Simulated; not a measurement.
# Cl8Li6Co, PBEsol: a self-consistent calculation at fixed positions

Program: an electronic-structure code (development build), plane waves with its own PAW datasets. The cell matches entry 1530129 of the Crystallography Open Database, at 0.976 times its volume per atom.

## Input

Lengths are in Å, energies in eV and positions fractional. Keys for the starting density, mixing and convergence are left out.

```yaml
crystal:
  lattice:
    - [0.0, 5.087457, 5.087457]
    - [5.087457, 0.0, 5.087457]
    - [5.087457, 5.087457, 0.0]
  atoms:
    - { symbol: Cl, position: [0.757, 0.243, 0.243] }
    - { symbol: Cl, position: [0.243, 0.757, 0.243] }
    - { symbol: Cl, position: [0.243, 0.757, 0.757] }
    - { symbol: Cl, position: [0.757, 0.243, 0.757] }
    - { symbol: Cl, position: [0.243, 0.243, 0.757] }
    - { symbol: Cl, position: [0.757, 0.757, 0.243] }
    - { symbol: Cl, position: [0.25, 0.25, 0.25] }
    - { symbol: Cl, position: [0.75, 0.75, 0.75] }
    - { symbol: Li, position: [0.5, 0.0, 0.0] }
    - { symbol: Li, position: [0.5, 0.0, 0.5] }
    - { symbol: Li, position: [0.0, 0.5, 0.5] }
    - { symbol: Li, position: [0.0, 0.5, 0.0] }
    - { symbol: Li, position: [0.5, 0.5, 0.0] }
    - { symbol: Li, position: [0.0, 0.0, 0.5] }
    - { symbol: Co, position: [0.0, 0.0, 0.0] }
kpoints:
  mp_grid: { grid: [3, 3, 3], shift: [0.0, 0.0, 0.0] }
magnetization:
  spin_polarized: false
scf:
  occupations: { method: methfessel_paxton, width: 0.0256 }
  lower_state_search: "off"
hamiltonian:
  pseudopotentials: { kind: paw }
  xc: pbesol
basis:
  ecutwfc: 420
```

## Result

- Free energy: -14820.0816 eV per cell, -988.0054 eV per atom (its zero depends on the PAW datasets)
- Energy extrapolated to zero smearing: -14820.0809 eV per cell
- Valence electrons: 91
- k-points at the start of the run: 4
- Spin: not polarised

Electrons near each atom are the smooth valence density's integral over a sphere (radii in Å: Cl 1.28, Li 1.40, Co 1.39). The spheres may overlap, only waves up to 11 Å⁻¹ are summed, and the values aren't ionic charges.

| Atom | Electrons |
|---|---|
| Cl 1 | 6.22 |
| Cl 2 | 6.22 |
| Cl 3 | 6.22 |
| Cl 4 | 6.22 |
| Cl 5 | 6.22 |
| Cl 6 | 6.22 |
| Cl 7 | 6.26 |
| Cl 8 | 6.26 |
| Li 9 | 2.69 |
| Li 10 | 2.69 |
| Li 11 | 2.69 |
| Li 12 | 2.69 |
| Li 13 | 2.69 |
| Li 14 | 2.69 |
| Co 15 | 16.28 |

Long-wave Fourier components of the smooth valence density, as its integral over the cell times exp(-iG·r), in electrons:

| h k l | d, Å | Re | Im |
|---|---|---|---|
| 0 0 1 | 5.875 | 17.0 | 0.00 |
| 0 1 0 | 5.875 | 17.0 | 0.00 |
| 1 0 0 | 5.875 | 17.0 | 0.00 |
| 1 1 1 | 5.875 | 17.0 | 0.00 |
| 0 1 1 | 5.088 | 10.4 | 0.00 |
| 1 0 1 | 5.088 | 10.4 | 0.00 |
| 1 1 0 | 5.088 | 10.4 | 0.00 |
| 0 1 -1 | 3.597 | 9.69 | 0.00 |
| 1 0 -1 | 3.597 | 9.69 | 0.00 |
| 1 1 2 | 3.597 | 9.69 | 0.00 |
| 1 2 1 | 3.597 | 9.69 | 0.00 |
| 1 -1 0 | 3.597 | 9.69 | 0.00 |
| 2 1 1 | 3.597 | 9.69 | 0.00 |
| 0 1 2 | 3.068 | 12.3 | 0.00 |

This state isn't known to be the ground state.
